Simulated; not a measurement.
# F3V2, r2SCAN0: a self-consistent calculation at fixed positions

Program: an electronic-structure code (development build), plane waves with its own PAW datasets. The cell is a crystal's, with a point defect. It was generated, and needn't be a real material.

## Input

Lengths are in Å, energies in eV and positions fractional. Keys for the starting density, mixing and convergence are left out.

```yaml
crystal:
  lattice:
    - [4.722912, 0.062524, 0.098366]
    - [0.062524, 4.845121, 0.040684]
    - [0.066253, 0.027402, 3.195689]
  atoms:
    - { symbol: F, position: [0.301553, 0.322017, 0.007319] }
    - { symbol: F, position: [0.17381, 0.784771, 0.525644] }
    - { symbol: F, position: [0.705712, 0.685288, 0.038684] }
    - { symbol: V, position: [0.002968, 0.970883, 0.021175], spin: 2.0 }
    - { symbol: V, position: [0.514333, 0.473136, 0.478261], spin: 2.0 }
kpoints:
  mp_grid: { grid: [4, 4, 6], shift: [0, 0, 0] }
magnetization:
  spin_polarized: true
scf:
  occupations: { method: fermi_dirac }
hamiltonian:
  pseudopotentials: { kind: paw }
  xc: r2scan0
basis:
  ecutwfc: 500
```

## Result

- Free energy: -8263.6239 eV per cell, -1652.7248 eV per atom (its zero depends on the PAW datasets)
- Energy extrapolated to zero smearing: -8263.6239 eV per cell
- Valence electrons: 47
- k-points at the start of the run: 52
- Spin: collinear
- Total spin moment of the cell: about 7.0 μB

Electrons near each atom are the smooth valence density's integral over a sphere (radii in Å: F 0.96, V 1.40). The spheres may overlap, only waves up to 11 Å⁻¹ are summed, and the values aren't ionic charges. The spin moments are the program's own, from other spheres that don't overlap.

| Atom | Electrons | Spin moment, μB |
|---|---|---|
| F 1 | 6.81 | 0.06 |
| F 2 | 6.83 | 0.06 |
| F 3 | 6.83 | 0.06 |
| V 4 | 12.16 | 2.27 |
| V 5 | 12.19 | 2.21 |

Long-wave Fourier components of the smooth valence density, as its integral over the cell times exp(-iG·r), in electrons:

| h k l | d, Å | Re | Im |
|---|---|---|---|
| 0 1 0 | 4.843 | -3.96 | 6.46 |
| 1 0 0 | 4.719 | -0.77 | -4.76 |
| 1 1 0 | 3.424 | 15.0 | 4.14 |
| 1 -1 0 | 3.337 | 24.3 | -7.74 |
| 0 0 1 | 3.193 | 5.54 | -3.09 |
| 1 0 1 | 2.697 | 11.8 | 4.45 |
| 0 1 1 | 2.686 | 9.87 | -1.48 |
| 0 1 -1 | 2.646 | 9.49 | -3.09 |
| 1 0 -1 | 2.595 | 7.88 | 2.71 |
| 0 2 0 | 2.422 | 2.77 | 7.25 |
| 1 1 1 | 2.385 | -12.1 | -0.29 |
| 2 0 0 | 2.359 | 3.38 | -4.99 |
| 1 -1 1 | 2.328 | 12.6 | -0.39 |
| 1 1 -1 | 2.289 | -10.6 | -0.11 |

This state isn't known to be the ground state. A hybrid can settle in a wrong state on a partly filled d or f shell, so these values are doubtful.
